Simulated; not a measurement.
# MnBa2TeO6, PBEsol +U: a self-consistent calculation at fixed positions

Program: an electronic-structure code (development build), plane waves with its own PAW datasets. The cell is strained, with displaced atoms. It was generated, and needn't be a real material.

## Input

Lengths are in Å, energies in eV and positions fractional. Keys for the starting density, mixing and convergence are left out.

```yaml
crystal:
  lattice:
    - [2.862437, 1.61065, 4.761789]
    - [-2.815423, 1.644696, 4.720948]
    - [0.052992, -3.31213, 4.761448]
  atoms:
    - { symbol: Mn, position: [0.988631, 0.011437, 0.019392] }
    - { symbol: Ba, position: [0.246659, 0.217414, 0.269275] }
    - { symbol: Ba, position: [0.737691, 0.782662, 0.755944] }
    - { symbol: Te, position: [0.475737, 0.499289, 0.525026] }
    - { symbol: O, position: [0.688733, 0.710708, 0.309742] }
    - { symbol: O, position: [0.246874, 0.747411, 0.706124] }
    - { symbol: O, position: [0.695886, 0.293661, 0.759898] }
    - { symbol: O, position: [0.756366, 0.241818, 0.238351] }
    - { symbol: O, position: [0.264847, 0.259194, 0.735937] }
    - { symbol: O, position: [0.25354, 0.724422, 0.295689] }
kpoints:
  mp_grid: { grid: [4, 4, 4], shift: [0.0, 0.0, 0.0] }
magnetization:
  spin_polarized: false
scf:
  occupations: { method: fermi_dirac, width: 0.0557 }
  lower_state_search: "off"
hamiltonian:
  pseudopotentials: { kind: paw }
  xc: pbesol
  hubbard:
    projectors: all-electron-ortho-atomic
    sites: [{ species: Mn, l: d, u_eff: 4.58 }]
basis:
  ecutwfc: 420
```

## Result

- Free energy: -25857.7894 eV per cell, -2585.7789 eV per atom (its zero depends on the PAW datasets)
- Energy extrapolated to zero smearing: -25857.7581 eV per cell
- Valence electrons: 87
- k-points at the start of the run: 36
- Spin: not polarised

Electrons near each atom are the smooth valence density's integral over a sphere (radii in Å: Mn 1.40, Ba 1.40, Te 1.40, O 0.95). The spheres may overlap, only waves up to 11 Å⁻¹ are summed, and the values aren't ionic charges.

| Atom | Electrons |
|---|---|
| Mn 1 | 14.60 |
| Ba 2 | 7.43 |
| Ba 3 | 7.42 |
| Te 4 | 16.56 |
| O 5 | 5.90 |
| O 6 | 5.90 |
| O 7 | 5.76 |
| O 8 | 5.70 |
| O 9 | 5.80 |
| O 10 | 5.79 |

Eigenvalues of the Hubbard occupation matrices (for one spin):

- Mn 1 3d: 0.08 0.15 0.59 0.99 0.99

Long-wave Fourier components of the smooth valence density, as the integral over the cell of the density times exp(-iG·r), in electrons:

| h k l | d, Å | Re | Im |
|---|---|---|---|
| 1 1 1 | 4.748 | -5.14 | -1.82 |
| 0 0 1 | 4.678 | -4.78 | 0.75 |
| 0 1 0 | 4.650 | -0.90 | -0.94 |
| 1 0 0 | 4.643 | -3.95 | -1.65 |
| 1 0 1 | 4.095 | 23.1 | 1.54 |
| 1 1 0 | 4.044 | 24.0 | 0.23 |
| 0 1 1 | 4.020 | 22.6 | -8.21 |
| 1 1 2 | 2.899 | 17.3 | -6.03 |
| 2 1 1 | 2.891 | 17.3 | -0.14 |
| 1 2 1 | 2.868 | 16.5 | -6.89 |
| 0 1 -1 | 2.863 | 17.3 | -1.75 |
| 1 -1 0 | 2.839 | 16.6 | 2.14 |
| 1 0 -1 | 2.834 | 16.4 | 7.61 |
| 2 1 2 | 2.486 | 1.27 | -2.56 |

A later search on this cell and these settings reached a state 1.2 meV per atom lower, so the state above isn't the ground state. Spin polarisation was switched off, and a magnetic state may lie much lower.
